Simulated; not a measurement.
# Ti, a composed functional: a self-consistent calculation at fixed positions

Program: an electronic-structure code (development build), plane waves with its own PAW datasets. The cell is a known structure type with other elements put in, then strained and with its atoms displaced. It was generated, and needn't be a real material.

## Input

Lengths are in Å, energies in eV and positions fractional. Keys for the starting density, mixing and convergence are left out.

```yaml
crystal:
  lattice:
    - [-1.512288, 1.509274, 1.527991]
    - [1.531936, -1.502975, 1.54134]
    - [1.548216, 1.538903, -1.521692]
  atoms:
    - { symbol: Ti, position: [0.937744, 0.909473, 0.894758] }
kpoints:
  mp_grid: { grid: [8, 8, 8], shift: [0.0, 0.5, 0.5] }
magnetization:
  spin_polarized: false
scf:
  occupations: { method: fermi_dirac }
  lower_state_search: "off"
hamiltonian:
  pseudopotentials: { kind: paw }
  xc: { exchange: r2scan, correlation: pbe }
basis:
  ecutwfc: 500
```

## Result

- Free energy: -2503.7933 eV per cell, -2503.7933 eV per atom (its zero depends on the PAW datasets)
- Energy extrapolated to zero smearing: -2503.7654 eV per cell
- Valence electrons: 12
- k-points at the start of the run: 256
- Spin: not polarised

Electrons near each atom are the smooth valence density's integral over a sphere (radii in Å: Ti 1.40). The spheres may overlap, only waves up to 11 Å⁻¹ are summed, and the values aren't ionic charges.

| Atom | Electrons |
|---|---|
| Ti 1 | 11.31 |

Long-wave Fourier components of the smooth valence density, as its integral over the cell times exp(-iG·r), in electrons:

| h k l | d, Å | Re | Im |
|---|---|---|---|
| 0 0 1 | 2.192 | 4.23 | 3.29 |
| 0 1 0 | 2.188 | 4.50 | 2.88 |
| 1 0 0 | 2.167 | 4.88 | 2.02 |
| 1 0 -1 | 2.160 | 5.07 | -1.40 |
| 0 1 -1 | 2.158 | 5.24 | -0.49 |
| 1 -1 0 | 2.141 | 5.13 | -0.92 |
| 1 -1 -1 | 1.540 | 2.16 | -2.41 |
| 1 1 -1 | 1.535 | 3.07 | 0.95 |
| 1 -1 1 | 1.524 | 2.81 | 1.48 |
| 0 1 1 | 1.270 | 0.66 | 1.85 |
| 1 1 0 | 1.264 | 1.11 | 1.59 |
| 1 0 1 | 1.262 | 0.95 | 1.67 |
| 1 0 -2 | 1.258 | 1.14 | -1.53 |
| 0 1 -2 | 1.253 | 1.37 | -1.29 |

This state isn't known to be the ground state.
